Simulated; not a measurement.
# Cu2SbNd, PBE: a self-consistent calculation at fixed positions

Program: an electronic-structure code (development build), plane waves with its own PAW datasets. The cell is a known structure type with other elements put in, then strained and with its atoms displaced. It was generated, and needn't be a real material.

## Input

Lengths are in Å, energies in eV and positions fractional. Keys for the starting density, mixing and convergence are left out.

```yaml
crystal:
  lattice:
    - [-0.020666, 3.520855, 3.445395]
    - [3.456254, -0.005361, 3.430089]
    - [3.48075, 3.530046, -0.029857]
  atoms:
    - { symbol: Cu, position: [0.228056, 0.266483, 0.211353] }
    - { symbol: Cu, position: [0.760547, 0.803616, 0.665983] }
    - { symbol: Sb, position: [0.994256, 0.950399, 0.071462] }
    - { symbol: Nd, position: [0.502731, 0.484424, 0.524317] }
kpoints:
  mp_grid: { grid: [5, 5, 5], shift: [0.0, 0.5, 0.5] }
magnetization:
  spin_polarized: false
scf:
  occupations: { method: fermi_dirac }
  lower_state_search: "off"
hamiltonian:
  pseudopotentials: { kind: paw }
  xc: pbe
basis:
  ecutwfc: 420
```

## Result

- Free energy: -27064.9370 eV per cell, -6766.2343 eV per atom (its zero depends on the PAW datasets)
- Energy extrapolated to zero smearing: -27064.6336 eV per cell
- Valence electrons: 67
- k-points at the start of the run: 63
- Spin: not polarised

Electrons near each atom are the smooth valence density's integral over a sphere (radii in Å: Cu 1.40, Sb 1.40, Nd 1.40). The spheres may overlap, only waves up to 11 Å⁻¹ are summed, and the values aren't ionic charges.

| Atom | Electrons |
|---|---|
| Cu 1 | 18.43 |
| Cu 2 | 18.55 |
| Sb 3 | 13.14 |
| Nd 4 | 11.59 |

Long-wave Fourier components of the smooth valence density, as its integral over the cell times exp(-iG·r), in electrons:

| h k l | d, Å | Re | Im |
|---|---|---|---|
| 0 0 1 | 4.050 | -3.22 | -5.12 |
| 1 0 0 | 4.036 | 5.36 | 0.67 |
| 0 1 0 | 4.012 | 5.27 | 1.63 |
| 1 1 1 | 4.004 | -0.39 | -0.94 |
| 1 0 1 | 3.528 | -11.4 | -18.1 |
| 0 1 1 | 3.479 | -13.0 | -6.88 |
| 1 1 0 | 3.452 | -12.7 | 9.51 |
| 1 1 2 | 2.478 | 33.0 | 9.61 |
| 1 -1 0 | 2.476 | 37.5 | 4.11 |
| 0 1 -1 | 2.473 | 31.0 | -8.21 |
| 1 0 -1 | 2.467 | 35.3 | -4.67 |
| 2 1 1 | 2.462 | 37.3 | 5.16 |
| 1 2 1 | 2.435 | 37.5 | 1.15 |
| 1 0 2 | 2.126 | 3.54 | -0.40 |

This state isn't known to be the ground state.
